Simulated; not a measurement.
# Pd3Nd, a composed functional: a self-consistent calculation at fixed positions

Program: an electronic-structure code (development build), plane waves with its own PAW datasets. The cell matches entry 1522672 of the Crystallography Open Database, at 0.976 times its volume per atom.

## Input

Lengths are in Å, energies in eV and positions fractional. Keys for the starting density, mixing and convergence are left out.

```yaml
crystal:
  lattice:
    - [4.09678665, 0.0, 0.0]
    - [0.0, 4.09678665, 0.0]
    - [0.0, 0.0, 4.09678665]
  atoms:
    - { symbol: Pd, position: [0.0, 0.5, 0.5], spin: 1.0 }
    - { symbol: Pd, position: [0.5, 0.0, 0.5], spin: 1.0 }
    - { symbol: Pd, position: [0.5, 0.5, 0.0], spin: 1.0 }
    - { symbol: Nd, position: [0.0, 0.0, 0.0], spin: 3.0 }
kpoints:
  mp_grid: { grid: [3, 3, 3], shift: [0, 0, 0] }
magnetization:
  spin_polarized: true
scf:
  occupations: { method: fermi_dirac }
hamiltonian:
  pseudopotentials: { kind: paw }
  xc: { exchange: pbesol, correlation: pbesol, exx: { coeff: 0.269 } }
basis:
  ecutwfc: 420
```

## Result

The hybrid ran on the mesh above. Its free energy and density were then corrected to a 5×5×5 mesh, by adding the change that a PBEsol run showed between the two meshes.

- Free energy: -28056.1671 eV per cell, -7014.0418 eV per atom (its zero depends on the PAW datasets)
- Valence electrons: 68
- Spin: collinear
- Total spin moment of the cell: about 3.3 μB

Electrons near each atom are the smooth valence density's integral over a sphere (radii in Å: Pd 1.40, Nd 1.40). The spheres may overlap, only waves up to 11 Å⁻¹ are summed, and the values aren't ionic charges. The spin moments are the program's own, from other spheres that don't overlap.

| Atom | Electrons | Spin moment, μB |
|---|---|---|
| Pd 1 | 17.43 | 0.00 |
| Pd 2 | 17.43 | 0.01 |
| Pd 3 | 17.43 | 0.01 |
| Nd 4 | 11.66 | 3.00 |

Long-wave Fourier components of the smooth valence density, as its integral over the cell times exp(-iG·r), in electrons:

| h k l | d, Å | Re | Im |
|---|---|---|---|
| 0 0 1 | 4.097 | -5.27 | 0.00 |
| 0 1 0 | 4.097 | -5.27 | 0.00 |
| 1 0 0 | 4.097 | -5.27 | 0.00 |
| 0 1 1 | 2.897 | -5.14 | 0.00 |
| 0 1 -1 | 2.897 | -5.14 | 0.00 |
| 1 0 1 | 2.897 | -5.15 | 0.00 |
| 1 0 -1 | 2.897 | -5.14 | 0.00 |
| 1 1 0 | 2.897 | -5.15 | 0.00 |
| 1 -1 0 | 2.897 | -5.15 | 0.00 |
| 1 1 1 | 2.365 | 32.3 | 0.00 |
| 1 1 -1 | 2.365 | 32.3 | 0.00 |
| 1 -1 1 | 2.365 | 32.3 | 0.00 |
| 1 -1 -1 | 2.365 | 32.3 | 0.00 |
| 0 0 2 | 2.048 | 26.3 | 0.00 |

This state isn't known to be the ground state. An open f shell has many self-consistent states, and a run often ends in a higher one.
